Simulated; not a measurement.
# NbCr3, PBE: a self-consistent calculation at fixed positions

Program: an electronic-structure code (development build), plane waves with its own PAW datasets. The cell is a known structure type with other elements put in, at an estimated volume. It was generated, and needn't be a real material.

## Input

Lengths are in Å, energies in eV and positions fractional. Keys for the starting density, mixing and convergence are left out.

```yaml
crystal:
  lattice:
    - [3.80119665, 0.0, 0.0]
    - [0.0, 3.80119665, 0.0]
    - [0.0, 0.0, 3.80119665]
  atoms:
    - { symbol: Nb, position: [0.0, 0.0, 0.0], spin: 1, spin_axis: [0.44721, 0.0, 0.89443] }
    - { symbol: Cr, position: [0.0, 0.5, 0.5], spin: 3, spin_axis: [0.44721, 0.0, -0.89443] }
    - { symbol: Cr, position: [0.5, 0.0, 0.5], spin: 3, spin_axis: [0.44721, 0.0, 0.89443] }
    - { symbol: Cr, position: [0.5, 0.5, 0.0], spin: 3, spin_axis: [0.44721, 0.0, -0.89443] }
kpoints:
  mp_grid: { grid: [5, 5, 5], shift: [0.5, 0.5, 0.5] }
magnetization:
  noncollinear: true
  spin_orbit: false
scf:
  occupations: { method: cold, width: 0.0118 }
hamiltonian:
  pseudopotentials: { kind: paw }
  xc: pbe
basis:
  ecutwfc: 420
```

## Result

- Free energy: -14683.5032 eV per cell, -3670.8758 eV per atom (its zero depends on the PAW datasets)
- Energy extrapolated to zero smearing: -14683.5032 eV per cell
- Valence electrons: 55
- k-points at the start of the run: 18
- Spin: spinor wavefunctions
- Total spin moment of the cell: about (2.1, 0.0, -0.9) μB

Electrons near each atom are the smooth valence density's integral over a sphere (radii in Å: Nb 1.40, Cr 1.40). The spheres may overlap, only waves up to 11 Å⁻¹ are summed, and the values aren't ionic charges. The spin moments are the program's own, under a smooth weight round each atom that overlaps its neighbours', so an atom can show some of a neighbour's spin and they needn't add up to the total.

| Atom | Electrons | Spin moment (x, y, z), μB |
|---|---|---|
| Nb 1 | 11.68 | -0.01, 0.00, 0.01 |
| Cr 2 | 13.68 | 0.65, 0.00, -0.28 |
| Cr 3 | 13.68 | 0.66, 0.00, -0.28 |
| Cr 4 | 13.68 | 0.65, 0.00, -0.28 |

Long-wave Fourier components of the smooth valence density, as its integral over the cell times exp(-iG·r), in electrons:

| h k l | d, Å | Re | Im |
|---|---|---|---|
| 0 0 1 | 3.801 | -2.25 | 0.00 |
| 0 1 0 | 3.801 | -2.25 | 0.00 |
| 1 0 0 | 3.801 | -2.25 | 0.00 |
| 0 1 1 | 2.688 | -2.71 | 0.00 |
| 0 1 -1 | 2.688 | -2.71 | 0.00 |
| 1 0 1 | 2.688 | -2.71 | 0.00 |
| 1 0 -1 | 2.688 | -2.71 | 0.00 |
| 1 1 0 | 2.688 | -2.71 | 0.00 |
| 1 -1 0 | 2.688 | -2.71 | 0.00 |
| 1 1 1 | 2.195 | 26.0 | 0.00 |
| 1 1 -1 | 2.195 | 26.0 | 0.00 |
| 1 -1 1 | 2.195 | 26.0 | 0.00 |
| 1 -1 -1 | 2.195 | 26.0 | 0.00 |
| 0 0 2 | 1.901 | 21.8 | 0.00 |

This state isn't known to be the ground state.
